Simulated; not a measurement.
# SnSe4Cu2Hg, r2SCAN +U: a self-consistent calculation at fixed positions

Program: an electronic-structure code (development build), plane waves with its own PAW datasets. The cell is strained, with displaced atoms. It was generated, and needn't be a real material.

## Input

Lengths are in Å, energies in eV and positions fractional. Keys for the starting density, mixing and convergence are left out.

```yaml
crystal:
  lattice:
    - [-0.048823, 5.926125, -0.065775]
    - [5.682622, -0.048823, 0.069521]
    - [2.748808, 3.003074, -5.817391]
  atoms:
    - { symbol: Sn, position: [0.51206, 0.509219, 0.98062] }
    - { symbol: Se, position: [0.414767, 0.389067, 0.724362] }
    - { symbol: Se, position: [0.597047, 0.139668, 0.275409] }
    - { symbol: Se, position: [0.889214, 0.886768, 0.727313] }
    - { symbol: Se, position: [0.118244, 0.610378, 0.282833] }
    - { symbol: Cu, position: [0.739824, 0.245088, 0.504944] }
    - { symbol: Cu, position: [0.228902, 0.770096, 0.518108] }
    - { symbol: Hg, position: [0.022343, 0.978319, 0.973347] }
kpoints:
  mp_grid: { grid: [4, 4, 3], shift: [0.5, 0.5, 0.0] }
magnetization:
  spin_polarized: true
  magnetic_field: 2.39
scf:
  occupations: { method: gaussian, width: 0.1542 }
hamiltonian:
  pseudopotentials: { kind: paw }
  xc: r2scan
  hubbard:
    projectors: all-electron-ortho-atomic
    sites: [{ species: Cu, l: d, u_eff: 3.96 }]
basis:
  ecutwfc: 500
```

## Result

- Free energy: -55042.8051 eV per cell, -6880.3506 eV per atom (its zero depends on the PAW datasets)
- Energy extrapolated to zero smearing: -55042.8051 eV per cell
- Valence electrons: 136
- k-points at the start of the run: 24
- Spin: collinear, with every site's spin moment under 0.01 μB

Electrons near each atom are the smooth valence density's integral over a sphere (radii in Å: Sn 1.40, Se 1.40, Cu 1.40, Hg 1.40). The spheres may overlap, only waves up to 11 Å⁻¹ are summed, and the values aren't ionic charges.

| Atom | Electrons |
|---|---|
| Sn 1 | 12.32 |
| Se 2 | 15.20 |
| Se 3 | 15.10 |
| Se 4 | 15.36 |
| Se 5 | 15.07 |
| Cu 6 | 18.68 |
| Cu 7 | 18.65 |
| Hg 8 | 18.63 |

Long-wave Fourier components of the smooth valence density, as the integral over the cell of the density times exp(-iG·r), in electrons:

| h k l | d, Å | Re | Im |
|---|---|---|---|
| 0 0 1 | 5.817 | -15.8 | 6.88 |
| 1 0 1 | 5.327 | 2.85 | 0.48 |
| 1 0 0 | 5.233 | 4.19 | -1.01 |
| 0 1 0 | 5.153 | 6.22 | 1.10 |
| 0 1 1 | 5.058 | -0.26 | 6.33 |
| 1 -1 0 | 4.135 | -7.19 | -14.1 |
| 1 1 1 | 4.067 | -7.44 | 3.71 |
| 1 -1 1 | 3.423 | 53.4 | 48.3 |
| 1 1 0 | 3.336 | 55.9 | 45.8 |
| 1 1 2 | 3.330 | 47.0 | -43.1 |
| 1 -1 -1 | 3.319 | 51.3 | -44.8 |
| 1 0 2 | 3.278 | 6.55 | 1.64 |
| 0 1 -1 | 3.239 | 6.20 | -0.18 |
| 1 0 -1 | 3.213 | 4.66 | -2.27 |

This state isn't known to be the ground state.
